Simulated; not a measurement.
# V4Zr2, ωPBEh: a self-consistent calculation at fixed positions

Program: an electronic-structure code (development build), plane waves with its own PAW datasets. The cell matches entry 1541084 of the Crystallography Open Database, at 0.965 times its volume per atom.

## Input

Lengths are in Å, energies in eV and positions fractional. Keys for the starting density, mixing and convergence are left out.

```yaml
crystal:
  lattice:
    - [0.0, 3.67062988, 3.67062988]
    - [3.67062988, 0.0, 3.67062988]
    - [3.67062988, 3.67062988, 0.0]
  atoms:
    - { symbol: V, position: [0.625, 0.625, 0.625], spin: 2.0 }
    - { symbol: V, position: [0.125, 0.625, 0.625], spin: -2.0 }
    - { symbol: V, position: [0.625, 0.625, 0.125], spin: 2.0 }
    - { symbol: V, position: [0.625, 0.125, 0.625], spin: -2.0 }
    - { symbol: Zr, position: [0.0, 0.0, 0.0] }
    - { symbol: Zr, position: [0.25, 0.25, 0.25] }
kpoints:
  mp_grid: { grid: [4, 4, 4], shift: [0, 0, 0] }
magnetization:
  spin_polarized: true
scf:
  occupations: { method: fermi_dirac }
hamiltonian:
  pseudopotentials: { kind: paw }
  xc: wpbeh
basis:
  ecutwfc: 420
```

## Result

- Free energy: -20016.7502 eV per cell, -3336.1250 eV per atom (its zero depends on the PAW datasets)
- Energy extrapolated to zero smearing: -20016.6408 eV per cell
- Valence electrons: 76
- k-points at the start of the run: 18
- Spin: collinear
- Total spin moment of the cell: about 0.0 μB

Electrons near each atom are the smooth valence density's integral over a sphere (radii in Å: V 1.40, Zr 1.40). The spheres may overlap, only waves up to 11 Å⁻¹ are summed, and the values aren't ionic charges. The spin moments are the program's own, from other spheres that don't overlap.

| Atom | Electrons | Spin moment, μB |
|---|---|---|
| V 1 | 12.43 | 1.55 |
| V 2 | 12.43 | -1.55 |
| V 3 | 12.43 | 1.55 |
| V 4 | 12.43 | -1.55 |
| Zr 5 | 10.07 | 0.00 |
| Zr 6 | 10.07 | 0.00 |

Long-wave Fourier components of the smooth valence density, as its integral over the cell times exp(-iG·r), in electrons:

| h k l | d, Å | Re | Im |
|---|---|---|---|
| 0 0 1 | 4.239 | -6.29 | 6.29 |
| 0 1 0 | 4.239 | -6.29 | 6.29 |
| 1 0 0 | 4.239 | -6.29 | 6.29 |
| 1 1 1 | 4.239 | -6.29 | -6.29 |
| 0 1 -1 | 2.595 | 9.78 | 0.00 |
| 1 0 -1 | 2.595 | 9.78 | 0.00 |
| 1 1 2 | 2.595 | 9.68 | 0.00 |
| 1 2 1 | 2.595 | 9.78 | 0.00 |
| 1 -1 0 | 2.595 | 9.68 | 0.00 |
| 2 1 1 | 2.595 | 9.78 | 0.00 |
| 0 1 2 | 2.213 | 12.7 | 12.7 |
| 0 2 1 | 2.213 | 12.7 | 12.7 |
| 1 0 2 | 2.213 | 12.7 | 12.7 |
| 1 1 -1 | 2.213 | 12.7 | -12.7 |

This state isn't known to be the ground state.
